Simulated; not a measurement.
# GdCu5, RPBE: a self-consistent calculation at fixed positions

Program: an electronic-structure code (development build), plane waves with its own PAW datasets. The cell is a known structure type with other elements put in, at an estimated volume. It was generated, and needn't be a real material.

## Input

Lengths are in Å, energies in eV and positions fractional. Keys for the starting density, mixing and convergence are left out.

```yaml
crystal:
  lattice:
    - [0.0, 3.5521973, 3.5521973]
    - [3.5521973, 0.0, 3.5521973]
    - [3.5521973, 3.5521973, 0.0]
  atoms:
    - { symbol: Gd, position: [0.0, 0.0, 0.0] }
    - { symbol: Cu, position: [0.625, 0.625, 0.625] }
    - { symbol: Cu, position: [0.125, 0.625, 0.625] }
    - { symbol: Cu, position: [0.625, 0.625, 0.125] }
    - { symbol: Cu, position: [0.625, 0.125, 0.625] }
    - { symbol: Cu, position: [0.25, 0.25, 0.25] }
kpoints:
  mp_grid: { grid: [5, 5, 5], shift: [0.0, 0.0, 0.0] }
magnetization:
  spin_polarized: false
scf:
  occupations: { method: methfessel_paxton, width: 0.0811 }
  lower_state_search: "off"
hamiltonian:
  pseudopotentials: { kind: paw }
  xc: rpbe
basis:
  ecutwfc: 420
```

## Result

- Free energy: -42488.2056 eV per cell, -7081.3676 eV per atom (its zero depends on the PAW datasets)
- Energy extrapolated to zero smearing: -42488.1994 eV per cell
- Valence electrons: 113
- k-points at the start of the run: 10
- Spin: not polarised

Electrons near each atom are the smooth valence density's integral over a sphere (radii in Å: Gd 1.40, Cu 1.40). The spheres may overlap, only waves up to 11 Å⁻¹ are summed, and the values aren't ionic charges.

| Atom | Electrons |
|---|---|
| Gd 1 | 15.82 |
| Cu 2 | 18.64 |
| Cu 3 | 18.64 |
| Cu 4 | 18.64 |
| Cu 5 | 18.64 |
| Cu 6 | 18.12 |

Long-wave Fourier components of the smooth valence density, as its integral over the cell times exp(-iG·r), in electrons:

| h k l | d, Å | Re | Im |
|---|---|---|---|
| 0 1 0 | 4.102 | -9.98 | 6.75 |
| 1 0 0 | 4.102 | -9.98 | 6.75 |
| 0 0 1 | 4.102 | -9.98 | 6.75 |
| 1 1 1 | 4.102 | -9.98 | -6.75 |
| 0 1 1 | 3.552 | -3.64 | 0.00 |
| 1 0 1 | 3.552 | -3.64 | 0.00 |
| 1 1 0 | 3.552 | -3.64 | 0.00 |
| 1 -1 0 | 2.512 | 22.1 | 0.00 |
| 0 1 -1 | 2.512 | 22.1 | 0.00 |
| 1 0 -1 | 2.512 | 22.1 | 0.00 |
| 1 2 1 | 2.512 | 22.1 | 0.00 |
| 2 1 1 | 2.512 | 22.1 | 0.00 |
| 1 1 2 | 2.512 | 22.1 | 0.00 |
| 0 2 1 | 2.142 | 24.2 | 28.8 |

A later search on this cell and these settings reached a state 24 meV per atom lower, so the state above isn't the ground state.
